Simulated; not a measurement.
# H8Cl2N4Zn, r2SCAN: a self-consistent calculation at fixed positions

Program: an electronic-structure code (development build), plane waves with its own PAW datasets. The cell is a slab in vacuum. It was generated, and needn't be a real material.

## Input

Lengths are in Å, energies in eV and positions fractional. Keys for the starting density, mixing and convergence are left out.

```yaml
crystal:
  lattice:
    - [6.033427, 0.0, 0.0]
    - [0.852701, -3.987096, 0.0]
    - [0.0, 0.0, 22.34616833]
  atoms:
    - { symbol: H, position: [0.317243, 0.489451, 0.41652745] }
    - { symbol: H, position: [0.085959, 0.739453, 0.59779277] }
    - { symbol: H, position: [0.698144, 0.589485, 0.4152621] }
    - { symbol: H, position: [0.047248, 0.574267, 0.50590527] }
    - { symbol: Cl, position: [0.326905, 0.125473, 0.48962581] }
    - { symbol: Cl, position: [0.794665, 0.265113, 0.60866018] }
    - { symbol: "N", position: [0.22967, 0.635364, 0.38037841] }
    - { symbol: "N", position: [0.219961, 0.672851, 0.61962159] }
    - { symbol: "N", position: [0.779925, 0.456139, 0.45329432] }
    - { symbol: "N", position: [0.887969, 0.728039, 0.47802182] }
    - { symbol: H, position: [0.48089, 0.938616, 0.6124086] }
    - { symbol: H, position: [0.324568, 0.546418, 0.57878346] }
    - { symbol: H, position: [0.667607, 0.443151, 0.49009521] }
    - { symbol: H, position: [0.788584, 0.823376, 0.52305614] }
    - { symbol: Zn, position: [0.025815, 0.055772, 0.41140792] }
kpoints:
  mp_grid: { grid: [3, 5, 1], shift: [0.5, 0.5, 0.0] }
magnetization:
  spin_polarized: false
scf:
  occupations: { method: gaussian, width: 0.0779 }
  lower_state_search: "off"
hamiltonian:
  pseudopotentials: { kind: paw }
  xc: r2scan
efield:
  axis: 3
  dipole_correction: true
  amplitude: -0.01
basis:
  ecutwfc: 500
```

## Result

- Free energy: -7152.8164 eV per cell, -476.8544 eV per atom (its zero depends on the PAW datasets)
- Energy extrapolated to zero smearing: -7152.7939 eV per cell
- Valence electrons: 54
- k-points at the start of the run: 8
- Spin: not polarised

Electrons near each atom are the smooth valence density's integral over a sphere (radii in Å: H 0.66, Cl 1.28, N 1.02, Zn 1.40). The spheres may overlap, only waves up to 11 Å⁻¹ are summed, and the values aren't ionic charges.

| Atom | Electrons |
|---|---|
| H 1 | 0.87 |
| H 2 | 1.14 |
| H 3 | 0.87 |
| H 4 | 0.69 |
| Cl 5 | 6.18 |
| Cl 6 | 6.02 |
| N 7 | 4.68 |
| N 8 | 4.87 |
| N 9 | 5.30 |
| N 10 | 5.11 |
| H 11 | 0.34 |
| H 12 | 0.75 |
| H 13 | 0.84 |
| H 14 | 0.69 |
| Zn 15 | 11.14 |

Long-wave Fourier components of the smooth valence density, as its integral over the cell times exp(-iG·r), in electrons:

| h k l | d, Å | Re | Im |
|---|---|---|---|
| 0 0 1 | 22.346 | -46.3 | -3.62 |
| 0 0 2 | 11.173 | 27.0 | 7.48 |
| 0 0 3 | 7.449 | -5.34 | -11.2 |
| 1 0 0 | 5.900 | 14.6 | -3.18 |
| 1 0 1 | 5.705 | -15.0 | -3.01 |
| 1 0 -1 | 5.705 | -9.60 | 6.37 |
| 0 0 4 | 5.587 | -9.64 | 13.6 |
| 1 0 2 | 5.217 | 9.97 | 9.91 |
| 1 0 -2 | 5.217 | 2.86 | -6.27 |
| 1 0 3 | 4.625 | -1.17 | -14.3 |
| 1 0 -3 | 4.625 | 2.61 | 4.30 |
| 0 0 5 | 4.469 | 13.6 | -13.5 |
| 1 0 4 | 4.057 | -7.94 | 13.9 |
| 1 0 -4 | 4.057 | -4.99 | -2.28 |

This state isn't known to be the ground state.
